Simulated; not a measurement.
# Hf4W8, PBE: a self-consistent calculation at fixed positions

Program: an electronic-structure code (development build), plane waves with its own PAW datasets. The cell is a slab in vacuum. It was generated, and needn't be a real material.

## Input

Lengths are in Å, energies in eV and positions fractional. Keys for the starting density, mixing and convergence are left out.

```yaml
crystal:
  lattice:
    - [5.535847, 0.0, 0.0]
    - [0.287258, -8.009185, 0.0]
    - [0.0, 0.0, 12.552016]
  atoms:
    - { symbol: Hf, position: [0.124514, 0.109647, 0.050272] }
    - { symbol: Hf, position: [0.620546, 0.595565, 0.274972] }
    - { symbol: Hf, position: [0.624143, 0.400067, 0.052572] }
    - { symbol: Hf, position: [0.13436, 0.837, 0.254657] }
    - { symbol: W, position: [0.338849, 0.737988, 0.062418] }
    - { symbol: W, position: [0.889487, 0.211809, 0.265035] }
    - { symbol: W, position: [0.10863, 0.482057, 0.165948] }
    - { symbol: W, position: [0.629842, 0.952306, 0.37522] }
    - { symbol: W, position: [0.620328, 0.01117, 0.164632] }
    - { symbol: W, position: [0.151809, 0.466138, 0.370634] }
    - { symbol: W, position: [0.836069, 0.780428, 0.049738] }
    - { symbol: W, position: [0.379837, 0.219192, 0.262925] }
kpoints:
  mp_grid: { grid: [3, 3, 1], shift: [0.5, 0.5, 0.0] }
magnetization:
  spin_polarized: false
scf:
  occupations: { method: fermi_dirac }
  lower_state_search: "off"
hamiltonian:
  pseudopotentials: { kind: paw }
  xc: pbe
basis:
  ecutwfc: 420
```

## Result

- Free energy: -145945.7958 eV per cell, -12162.1497 eV per atom (its zero depends on the PAW datasets)
- Energy extrapolated to zero smearing: -145945.5101 eV per cell
- Valence electrons: 216
- k-points at the start of the run: 5
- Spin: not polarised

Electrons near each atom are the smooth valence density's integral over a sphere (radii in Å: Hf 1.40, W 1.40). The spheres may overlap, only waves up to 11 Å⁻¹ are summed, and the values aren't ionic charges.

| Atom | Electrons |
|---|---|
| Hf 1 | 23.70 |
| Hf 2 | 23.71 |
| Hf 3 | 23.69 |
| Hf 4 | 23.81 |
| W 5 | 12.30 |
| W 6 | 12.40 |
| W 7 | 12.35 |
| W 8 | 12.15 |
| W 9 | 12.62 |
| W 10 | 12.30 |
| W 11 | 12.24 |
| W 12 | 12.54 |

Long-wave Fourier components of the smooth valence density, as its integral over the cell times exp(-iG·r), in electrons:

| h k l | d, Å | Re | Im |
|---|---|---|---|
| 0 0 1 | 12.552 | 61.0 | -145 |
| 0 1 0 | 8.009 | -1.63 | 3.99 |
| 0 1 1 | 6.752 | 10.4 | -4.74 |
| 0 1 -1 | 6.752 | -4.61 | -9.49 |
| 0 0 2 | 6.276 | -26.3 | -28.0 |
| 1 0 0 | 5.532 | -1.80 | -2.26 |
| 1 0 1 | 5.062 | 0.28 | 0.83 |
| 1 0 -1 | 5.062 | 6.01 | -2.54 |
| 0 1 2 | 4.940 | -3.52 | -17.9 |
| 0 1 -2 | 4.940 | 8.97 | -9.58 |
| 1 1 0 | 4.630 | 17.8 | -14.1 |
| 1 -1 0 | 4.478 | 17.9 | -10.9 |
| 1 1 1 | 4.344 | 20.2 | -27.5 |
| 1 1 -1 | 4.344 | 28.8 | -10.3 |

This state isn't known to be the ground state.
